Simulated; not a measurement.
# CoN, HSE06: a self-consistent calculation at fixed positions

Program: an electronic-structure code (development build), plane waves with its own PAW datasets. The cell is a known structure type with other elements put in, at an estimated volume. It was generated, and needn't be a real material.

## Input

Lengths are in Å, energies in eV and positions fractional. Keys for the starting density, mixing and convergence are left out.

```yaml
crystal:
  lattice:
    - [0.0, 2.084547, 2.084547]
    - [2.084547, 0.0, 2.084547]
    - [2.084547, 2.084547, 0.0]
  atoms:
    - { symbol: Co, position: [0.0, 0.0, 0.0], spin: 3.0 }
    - { symbol: "N", position: [0.5, 0.5, 0.5] }
kpoints:
  mp_grid: { grid: [7, 7, 7], shift: [0, 0, 0] }
magnetization:
  spin_polarized: true
scf:
  occupations: { method: fermi_dirac, width: 0.1002 }
hamiltonian:
  pseudopotentials: { kind: paw }
  xc: hse06
basis:
  ecutwfc: 420
```

## Result

- Free energy: -5507.2277 eV per cell, -2753.6138 eV per atom (its zero depends on the PAW datasets)
- Energy extrapolated to zero smearing: -5507.2217 eV per cell
- Valence electrons: 22
- k-points at the start of the run: 20
- Spin: collinear
- Total spin moment of the cell: about 2.0 μB

Electrons near each atom are the smooth valence density's integral over a sphere (radii in Å: Co 1.39, N 1.02). The spheres may overlap, only waves up to 11 Å⁻¹ are summed, and the values aren't ionic charges. The spin moments are the program's own, from other spheres that don't overlap.

| Atom | Electrons | Spin moment, μB |
|---|---|---|
| Co 1 | 16.91 | 2.20 |
| N 2 | 4.88 | -0.29 |

Long-wave Fourier components of the smooth valence density, as its integral over the cell times exp(-iG·r), in electrons:

| h k l | d, Å | Re | Im |
|---|---|---|---|
| 0 0 1 | 2.407 | 8.25 | 0.00 |
| 0 1 0 | 2.407 | 8.30 | 0.00 |
| 1 0 0 | 2.407 | 8.25 | 0.00 |
| 1 1 1 | 2.407 | 8.25 | 0.00 |
| 0 1 1 | 2.084 | 12.1 | 0.00 |
| 1 0 1 | 2.084 | 12.1 | 0.00 |
| 1 1 0 | 2.084 | 12.1 | 0.00 |
| 0 1 -1 | 1.474 | 7.99 | 0.00 |
| 1 0 -1 | 1.474 | 7.82 | 0.00 |
| 1 1 2 | 1.474 | 7.82 | 0.00 |
| 1 2 1 | 1.474 | 7.99 | 0.00 |
| 1 -1 0 | 1.474 | 7.99 | 0.00 |
| 2 1 1 | 1.474 | 7.82 | 0.00 |
| 0 1 2 | 1.257 | 4.88 | 0.00 |

This state isn't known to be the ground state. A hybrid can settle in a wrong state on a partly filled d or f shell, so these values are doubtful.
